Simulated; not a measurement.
# BaMg2Nd2Si2, a composed functional: a self-consistent calculation at fixed positions

Program: an electronic-structure code (development build), plane waves with its own PAW datasets. The cell is a known structure type with other elements put in, at an estimated volume. It was generated, and needn't be a real material.

## Input

Lengths are in Å, energies in eV and positions fractional. Keys for the starting density, mixing and convergence are left out.

```yaml
crystal:
  lattice:
    - [2.47238665, 4.28229522, 0.0]
    - [-2.47238665, 4.28229522, 0.0]
    - [-2.47238665, 1.42742844, 9.37973294]
  atoms:
    - { symbol: Ba, position: [0.0, 0.0, 0.0] }
    - { symbol: Mg, position: [0.86439, 0.27122, 0.59317] }
    - { symbol: Mg, position: [0.13561, 0.72878, 0.40683] }
    - { symbol: Nd, position: [0.42941, 0.14118, 0.28823] }
    - { symbol: Nd, position: [0.57059, 0.85882, 0.71177] }
    - { symbol: Si, position: [0.7579, 0.4842, 0.2737] }
    - { symbol: Si, position: [0.2421, 0.5158, 0.7263] }
kpoints:
  mp_grid: { grid: [4, 5, 2], shift: [0.5, 0.0, 0.5] }
magnetization:
  spin_polarized: false
scf:
  occupations: { method: fermi_dirac, width: 0.0134 }
  lower_state_search: "off"
hamiltonian:
  pseudopotentials: { kind: paw }
  xc: { exchange: { b88: 0.7, slater: 0.3 }, correlation: lda }
basis:
  ecutwfc: 420
```

## Result

- Free energy: -25773.5577 eV per cell, -3681.9368 eV per atom (its zero depends on the PAW datasets)
- Energy extrapolated to zero smearing: -25773.5418 eV per cell
- Valence electrons: 66
- k-points at the start of the run: 20
- Spin: not polarised

Electrons near each atom are the smooth valence density's integral over a sphere (radii in Å: Ba 1.40, Mg 1.40, Nd 1.40, Si 1.40). The spheres may overlap, only waves up to 11 Å⁻¹ are summed, and the values aren't ionic charges.

| Atom | Electrons |
|---|---|
| Ba 1 | 7.36 |
| Mg 2 | 8.93 |
| Mg 3 | 8.93 |
| Nd 4 | 11.69 |
| Nd 5 | 11.69 |
| Si 6 | 3.27 |
| Si 7 | 3.27 |

Long-wave Fourier components of the smooth valence density, as its integral over the cell times exp(-iG·r), in electrons:

| h k l | d, Å | Re | Im |
|---|---|---|---|
| 0 0 1 | 9.380 | -14.3 | 0.00 |
| 0 0 2 | 4.690 | -9.83 | 0.00 |
| 1 1 0 | 4.234 | -0.23 | 0.00 |
| 1 0 0 | 4.234 | -0.23 | 0.00 |
| 0 1 1 | 4.234 | -0.22 | 0.00 |
| 1 0 -1 | 4.097 | 10.3 | 0.00 |
| 1 1 1 | 4.097 | 10.3 | 0.00 |
| 0 1 0 | 4.097 | 10.3 | 0.00 |
| 1 1 -1 | 3.658 | -9.88 | 0.00 |
| 1 0 1 | 3.658 | -9.87 | 0.00 |
| 0 1 2 | 3.658 | -9.87 | 0.00 |
| 1 0 -2 | 3.408 | 7.41 | 0.00 |
| 0 1 -1 | 3.408 | 7.40 | 0.00 |
| 1 1 2 | 3.408 | 7.40 | 0.00 |

This state isn't known to be the ground state.
